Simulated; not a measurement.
# AgLa2Sb4, a composed functional: a self-consistent calculation at fixed positions

Program: an electronic-structure code (development build), plane waves with its own PAW datasets. The cell is a crystal's, with a point defect. It was generated, and needn't be a real material.

## Input

Lengths are in Å, energies in eV and positions fractional. Keys for the starting density, mixing and convergence are left out.

```yaml
crystal:
  lattice:
    - [4.385884, -0.112972, -0.069089]
    - [-0.112972, 4.287646, 0.243318]
    - [-0.170971, 0.602127, 11.28886]
  atoms:
    - { symbol: Ag, position: [0.741437, 0.248834, 0.999362] }
    - { symbol: La, position: [0.247304, 0.249373, 0.769745] }
    - { symbol: La, position: [0.747235, 0.760859, 0.23899] }
    - { symbol: Sb, position: [0.247416, 0.251791, 0.324976] }
    - { symbol: Sb, position: [0.74978, 0.751057, 0.675095] }
    - { symbol: Sb, position: [0.752682, 0.260283, 0.502184] }
    - { symbol: Sb, position: [0.251712, 0.759078, 0.497745] }
kpoints:
  mp_grid: { grid: [4, 4, 2], shift: [0.0, 0.5, 0.5] }
magnetization:
  spin_polarized: false
scf:
  occupations: { method: fermi_dirac }
  lower_state_search: "off"
hamiltonian:
  pseudopotentials: { kind: paw }
  xc: { exchange: pbe, correlation: pbe }
basis:
  ecutwfc: 420
```

## Result

- Free energy: -46027.8240 eV per cell, -6575.4034 eV per atom (its zero depends on the PAW datasets)
- Energy extrapolated to zero smearing: -46027.7438 eV per cell
- Valence electrons: 101
- k-points at the start of the run: 16
- Spin: not polarised

Electrons near each atom are the smooth valence density's integral over a sphere (radii in Å: Ag 1.40, La 1.40, Sb 1.40). The spheres may overlap, only waves up to 11 Å⁻¹ are summed, and the values aren't ionic charges.

| Atom | Electrons |
|---|---|
| Ag 1 | 17.94 |
| La 2 | 8.21 |
| La 3 | 8.23 |
| Sb 4 | 13.35 |
| Sb 5 | 13.33 |
| Sb 6 | 13.23 |
| Sb 7 | 13.25 |

Long-wave Fourier components of the smooth valence density, as its integral over the cell times exp(-iG·r), in electrons:

| h k l | d, Å | Re | Im |
|---|---|---|---|
| 0 0 1 | 11.233 | -21.3 | 0.01 |
| 0 0 2 | 5.617 | 11.5 | 1.00 |
| 1 0 0 | 4.380 | -0.59 | 15.6 |
| 0 1 0 | 4.265 | 0.40 | -15.4 |
| 0 1 1 | 4.139 | -7.01 | -15.8 |
| 1 0 -1 | 4.118 | 7.08 | 14.8 |
| 1 0 1 | 4.045 | -9.04 | 14.8 |
| 0 1 -1 | 3.851 | 7.72 | -14.8 |
| 0 0 3 | 3.744 | 11.5 | 0.37 |
| 0 1 2 | 3.590 | 17.5 | -14.4 |
| 1 0 -2 | 3.499 | -19.1 | 13.7 |
| 1 0 2 | 3.410 | 17.1 | 13.7 |
| 0 1 -2 | 3.232 | -16.6 | -13.2 |
| 1 -1 0 | 3.134 | -4.39 | -0.70 |

This state isn't known to be the ground state.
